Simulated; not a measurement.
# YbAs, PBE: a self-consistent calculation at fixed positions

Program: an electronic-structure code (development build), plane waves with its own PAW datasets. The cell is strained, with displaced atoms. It was generated, and needn't be a real material.

## Input

Lengths are in Å, energies in eV and positions fractional. Keys for the starting density, mixing and convergence are left out.

```yaml
crystal:
  lattice:
    - [0.066937, 2.873839, 2.945808]
    - [2.777398, 0.095395, 2.917349]
    - [2.835953, 2.903936, 0.03684]
  atoms:
    - { symbol: Yb, position: [0.003975, 0.978074, 0.970722] }
    - { symbol: As, position: [0.476064, 0.567333, 0.499017] }
kpoints:
  mp_grid: { grid: [6, 6, 5], shift: [0.0, 0.5, 0.0] }
magnetization:
  spin_polarized: false
scf:
  occupations: { method: fermi_dirac }
  lower_state_search: "off"
hamiltonian:
  pseudopotentials: { kind: paw }
  xc: pbe
basis:
  ecutwfc: 420
```

## Result

- Free energy: -18652.8674 eV per cell, -9326.4337 eV per atom (its zero depends on the PAW datasets)
- Energy extrapolated to zero smearing: -18652.8003 eV per cell
- Valence electrons: 39
- k-points at the start of the run: 90
- Spin: not polarised

Electrons near each atom are the smooth valence density's integral over a sphere (radii in Å: Yb 1.40, As 1.40). The spheres may overlap, only waves up to 11 Å⁻¹ are summed, and the values aren't ionic charges.

| Atom | Electrons |
|---|---|
| Yb 1 | 22.16 |
| As 2 | 14.30 |

Long-wave Fourier components of the smooth valence density, as its integral over the cell times exp(-iG·r), in electrons:

| h k l | d, Å | Re | Im |
|---|---|---|---|
| 1 1 1 | 3.357 | 6.20 | 7.99 |
| 0 0 1 | 3.302 | 6.25 | 3.12 |
| 1 0 0 | 3.250 | 6.62 | -2.04 |
| 0 1 0 | 3.209 | 7.24 | 6.71 |
| 1 1 0 | 2.913 | 25.5 | -0.87 |
| 1 0 1 | 2.838 | 25.2 | 4.02 |
| 0 1 1 | 2.771 | 23.5 | 1.02 |
| 2 1 1 | 2.056 | 19.0 | 2.43 |
| 1 1 2 | 2.029 | 17.6 | 3.69 |
| 0 1 -1 | 2.010 | 18.4 | -3.53 |
| 1 2 1 | 2.010 | 16.3 | 0.45 |
| 1 0 -1 | 2.005 | 18.7 | -1.42 |
| 1 -1 0 | 1.940 | 17.1 | 1.89 |
| 2 2 1 | 1.764 | 4.09 | 7.28 |

This state isn't known to be the ground state.
